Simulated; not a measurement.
# Er4Pt8, PBE: a self-consistent calculation at fixed positions

Program: an electronic-structure code (development build), plane waves with its own PAW datasets. The cell matches entry 1524291 of the Crystallography Open Database, at 0.981 times its volume per atom.

## Input

Lengths are in Å, energies in eV and positions fractional. Keys for the starting density, mixing and convergence are left out.

```yaml
crystal:
  lattice:
    - [3.76281549, 7.52563099, 3.76281549]
    - [3.76281549, 0.0, 3.76281549]
    - [-3.76281549, 0.0, 3.76281549]
  atoms:
    - { symbol: Er, position: [0.0, 0.0, 0.0], spin: 3.0 }
    - { symbol: Er, position: [0.5, 0.0, 0.5], spin: -3.0 }
    - { symbol: Er, position: [0.25, 0.25, 0.0], spin: 3.0 }
    - { symbol: Er, position: [0.75, 0.25, 0.5], spin: -3.0 }
    - { symbol: Pt, position: [0.125, 0.625, 0.5] }
    - { symbol: Pt, position: [0.625, 0.625, 0.0] }
    - { symbol: Pt, position: [0.375, 0.625, 0.75] }
    - { symbol: Pt, position: [0.875, 0.625, 0.25] }
    - { symbol: Pt, position: [0.375, 0.625, 0.25] }
    - { symbol: Pt, position: [0.875, 0.625, 0.75] }
    - { symbol: Pt, position: [0.125, 0.125, 0.5] }
    - { symbol: Pt, position: [0.625, 0.125, 0.0] }
kpoints:
  mp_grid: { grid: [3, 4, 4], shift: [0.5, 0.5, 0.5] }
magnetization:
  spin_polarized: true
scf:
  occupations: { method: fermi_dirac }
hamiltonian:
  pseudopotentials: { kind: paw }
  xc: pbe
basis:
  ecutwfc: 420
```

## Result

- Free energy: -148545.4529 eV per cell, -12378.7877 eV per atom (its zero depends on the PAW datasets)
- Energy extrapolated to zero smearing: -148545.1225 eV per cell
- Valence electrons: 232
- k-points at the start of the run: 24 (the crystal's symmetry wasn't imposed)
- Spin: collinear

Electrons near each atom are the smooth valence density's integral over a sphere (radii in Å: Er 1.40, Pt 1.40). The spheres may overlap, only waves up to 11 Å⁻¹ are summed, and the values aren't ionic charges. The spin moments are the program's own, from other spheres that don't overlap.

| Atom | Electrons | Spin moment, μB |
|---|---|---|
| Er 1 | 20.02 | 2.57 |
| Er 2 | 20.02 | -2.57 |
| Er 3 | 20.02 | 2.57 |
| Er 4 | 20.02 | -2.57 |
| Pt 5 | 17.24 | 0.00 |
| Pt 6 | 17.24 | 0.00 |
| Pt 7 | 17.25 | 0.00 |
| Pt 8 | 17.25 | 0.00 |
| Pt 9 | 17.24 | 0.00 |
| Pt 10 | 17.24 | 0.00 |
| Pt 11 | 17.24 | 0.00 |
| Pt 12 | 17.24 | 0.00 |

Long-wave Fourier components of the smooth valence density, as its integral over the cell times exp(-iG·r), in electrons:

| h k l | d, Å | Re | Im |
|---|---|---|---|
| 0 1 0 | 4.345 | -4.57 | 4.57 |
| 1 0 1 | 4.345 | -4.57 | 4.57 |
| 1 0 -1 | 4.345 | -4.57 | 4.57 |
| 2 1 0 | 4.345 | -4.57 | -4.57 |
| 1 -1 1 | 2.661 | 52.9 | 0.00 |
| 1 -1 -1 | 2.661 | 53.0 | 0.00 |
| 3 1 1 | 2.661 | 52.9 | 0.00 |
| 3 1 -1 | 2.661 | 53.0 | 0.00 |
| 0 0 2 | 2.661 | 52.9 | 0.00 |
| 2 2 0 | 2.661 | 52.9 | 0.00 |
| 2 -1 0 | 2.269 | 45.4 | -45.4 |
| 3 0 1 | 2.269 | 45.4 | 45.4 |
| 3 0 -1 | 2.269 | 45.4 | 45.4 |
| 4 1 0 | 2.269 | 45.4 | -45.4 |

This state isn't known to be the ground state. An open f shell has many self-consistent states, and a run often ends in a higher one.
